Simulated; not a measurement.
# NaRhRb2Bi6, r2SCAN0: a self-consistent calculation at fixed positions

Program: an electronic-structure code (development build), plane waves with its own PAW datasets. The cell is a known structure type with other elements put in, then strained and with its atoms displaced. It was generated, and needn't be a real material.

## Input

Lengths are in Å, energies in eV and positions fractional. Keys for the starting density, mixing and convergence are left out.

```yaml
crystal:
  lattice:
    - [-7.7e-05, 4.90769, 4.660933]
    - [4.996234, -0.004619, 4.665475]
    - [5.089624, 5.005623, -0.09801]
  atoms:
    - { symbol: Na, position: [0.51502, 0.505271, 0.502035] }
    - { symbol: Rh, position: [0.005029, 0.015718, 0.994928] }
    - { symbol: Rb, position: [0.228335, 0.241676, 0.263674] }
    - { symbol: Rb, position: [0.744866, 0.747094, 0.760645] }
    - { symbol: Bi, position: [0.766563, 0.237153, 0.226988] }
    - { symbol: Bi, position: [0.224451, 0.7688, 0.241151] }
    - { symbol: Bi, position: [0.244616, 0.740644, 0.764453] }
    - { symbol: Bi, position: [0.756411, 0.242605, 0.770587] }
    - { symbol: Bi, position: [0.240503, 0.247525, 0.762881] }
    - { symbol: Bi, position: [0.765303, 0.775686, 0.221302] }
kpoints:
  mp_grid: { grid: [2, 2, 2], shift: [0, 0, 0] }
magnetization:
  spin_polarized: false
scf:
  occupations: { method: fermi_dirac }
hamiltonian:
  pseudopotentials: { kind: paw }
  xc: r2scan0
basis:
  ecutwfc: 500
```

## Result

The hybrid ran on the mesh above. Its free energy and density were then corrected to a 3×3×3 mesh, by adding the change that an r2SCAN run showed between the two meshes.

- Free energy: -88899.2939 eV per cell, -8889.9294 eV per atom (its zero depends on the PAW datasets)
- Valence electrons: 134
- k-points at the start of the run: 8
- Spin: not polarised

Electrons near each atom are the smooth valence density's integral over a sphere (radii in Å: Na 1.40, Rh 1.40, Rb 1.40, Bi 1.40). The spheres may overlap, only waves up to 11 Å⁻¹ are summed, and the values aren't ionic charges.

| Atom | Electrons |
|---|---|
| Na 1 | 9.14 |
| Rh 2 | 18.11 |
| Rb 3 | 7.60 |
| Rb 4 | 7.59 |
| Bi 5 | 13.19 |
| Bi 6 | 13.14 |
| Bi 7 | 13.02 |
| Bi 8 | 13.15 |
| Bi 9 | 13.28 |
| Bi 10 | 13.26 |

Long-wave Fourier components of the smooth valence density, as its integral over the cell times exp(-iG·r), in electrons:

| h k l | d, Å | Re | Im |
|---|---|---|---|
| 0 0 1 | 5.768 | 15.0 | 0.73 |
| 0 1 0 | 5.626 | 11.3 | -1.37 |
| 1 0 0 | 5.617 | 13.5 | 0.42 |
| 1 1 1 | 5.612 | 10.9 | -0.32 |
| 0 1 1 | 5.042 | 32.5 | -5.23 |
| 1 0 1 | 4.957 | 32.5 | -0.93 |
| 1 1 0 | 4.711 | 31.9 | -0.94 |
| 1 1 2 | 3.568 | 11.3 | -2.81 |
| 1 -1 0 | 3.503 | 11.1 | 2.06 |
| 1 0 -1 | 3.475 | 11.1 | 4.32 |
| 0 1 -1 | 3.451 | 11.1 | 2.29 |
| 1 2 1 | 3.410 | 10.5 | -3.99 |
| 2 1 1 | 3.380 | 10.6 | -1.27 |
| 0 1 2 | 3.054 | 4.95 | -0.57 |

This state isn't known to be the ground state.
